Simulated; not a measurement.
# Y4Cu4Se8, a composed functional +U: a self-consistent calculation at fixed positions

Program: an electronic-structure code (development build), plane waves with its own PAW datasets. The cell is a known structure type with other elements put in, then strained and with its atoms displaced. It was generated, and needn't be a real material.

## Input

Lengths are in Å, energies in eV and positions fractional. Keys for the starting density, mixing and convergence are left out.

```yaml
crystal:
  lattice:
    - [6.736599, 0.216414, 0.094167]
    - [0.238451, 7.352795, -0.000954]
    - [-0.968097, -0.035129, 7.185032]
  atoms:
    - { symbol: "Y", position: [0.811796, 0.050565, 0.190597] }
    - { symbol: "Y", position: [0.192093, 0.547537, 0.307059] }
    - { symbol: "Y", position: [0.1939, 0.938005, 0.807262] }
    - { symbol: "Y", position: [0.805164, 0.435263, 0.697172] }
    - { symbol: Cu, position: [0.423852, 0.16341, 0.4363] }
    - { symbol: Cu, position: [0.587137, 0.660991, 0.068136] }
    - { symbol: Cu, position: [0.594216, 0.832312, 0.57924] }
    - { symbol: Cu, position: [0.413813, 0.350126, 0.938109] }
    - { symbol: Se, position: [0.407699, 0.612627, 0.724996] }
    - { symbol: Se, position: [0.583543, 0.10755, 0.789056] }
    - { symbol: Se, position: [0.587967, 0.387609, 0.275501] }
    - { symbol: Se, position: [0.411976, 0.878042, 0.217963] }
    - { symbol: Se, position: [0.078724, 0.226183, 0.493835] }
    - { symbol: Se, position: [0.905698, 0.735284, 0.00609] }
    - { symbol: Se, position: [0.915678, 0.760344, 0.497716] }
    - { symbol: Se, position: [0.079442, 0.27019, 0.998579] }
kpoints:
  mp_grid: { grid: [3, 3, 3], shift: [0.0, 0.5, 0.0] }
magnetization:
  spin_polarized: false
scf:
  occupations: { method: fermi_dirac }
  lower_state_search: "off"
hamiltonian:
  pseudopotentials: { kind: paw }
  xc: { exchange: slater, correlation: lda }
  hubbard:
    projectors: atomic
    sites: [{ species: Cu, l: d, u: 5.59, j: 0.6 }]
basis:
  ecutwfc: 420
```

## Result

- Free energy: -84288.6465 eV per cell, -5268.0404 eV per atom (its zero depends on the PAW datasets)
- Energy extrapolated to zero smearing: -84288.6459 eV per cell
- Valence electrons: 248
- k-points at the start of the run: 14
- Spin: not polarised

Electrons near each atom are the smooth valence density's integral over a sphere (radii in Å: Y 1.40, Cu 1.40, Se 1.40). The spheres may overlap, only waves up to 11 Å⁻¹ are summed, and the values aren't ionic charges.

| Atom | Electrons |
|---|---|
| Y 1 | 8.76 |
| Y 2 | 8.74 |
| Y 3 | 8.73 |
| Y 4 | 8.74 |
| Cu 5 | 18.51 |
| Cu 6 | 18.73 |
| Cu 7 | 18.58 |
| Cu 8 | 18.60 |
| Se 9 | 15.14 |
| Se 10 | 15.11 |
| Se 11 | 15.13 |
| Se 12 | 15.11 |
| Se 13 | 15.12 |
| Se 14 | 15.17 |
| Se 15 | 15.13 |
| Se 16 | 15.12 |

Eigenvalues of the Hubbard occupation matrices (for one spin):

- Cu 5 3d: 0.99 0.99 0.99 0.99 1.00
- Cu 6 3d: 0.98 0.99 0.99 0.99 0.99
- Cu 7 3d: 0.98 0.99 0.99 0.99 1.00
- Cu 8 3d: 0.99 0.99 0.99 0.99 0.99

Long-wave Fourier components of the smooth valence density, as the integral over the cell of the density times exp(-iG·r), in electrons:

| h k l | d, Å | Re | Im |
|---|---|---|---|
| 0 1 0 | 7.341 | -2.28 | 1.86 |
| 0 0 1 | 7.198 | 2.91 | -0.33 |
| 1 0 0 | 6.679 | -47.7 | 2.70 |
| 1 0 -1 | 5.216 | -2.51 | 1.53 |
| 0 1 -1 | 5.144 | -19.6 | -0.33 |
| 0 1 1 | 5.136 | -21.9 | 2.18 |
| 1 1 0 | 5.105 | -26.7 | 0.13 |
| 1 -1 0 | 4.790 | 29.7 | 2.71 |
| 1 0 1 | 4.628 | -1.99 | -1.54 |
| 1 1 -1 | 4.358 | 22.5 | 0.08 |
| 1 -1 -1 | 4.153 | 25.2 | 3.98 |
| 1 1 1 | 3.994 | 15.2 | -1.72 |
| 1 -1 1 | 3.841 | 12.6 | 0.96 |
| 0 2 0 | 3.671 | -48.9 | 1.23 |

This state isn't known to be the ground state.
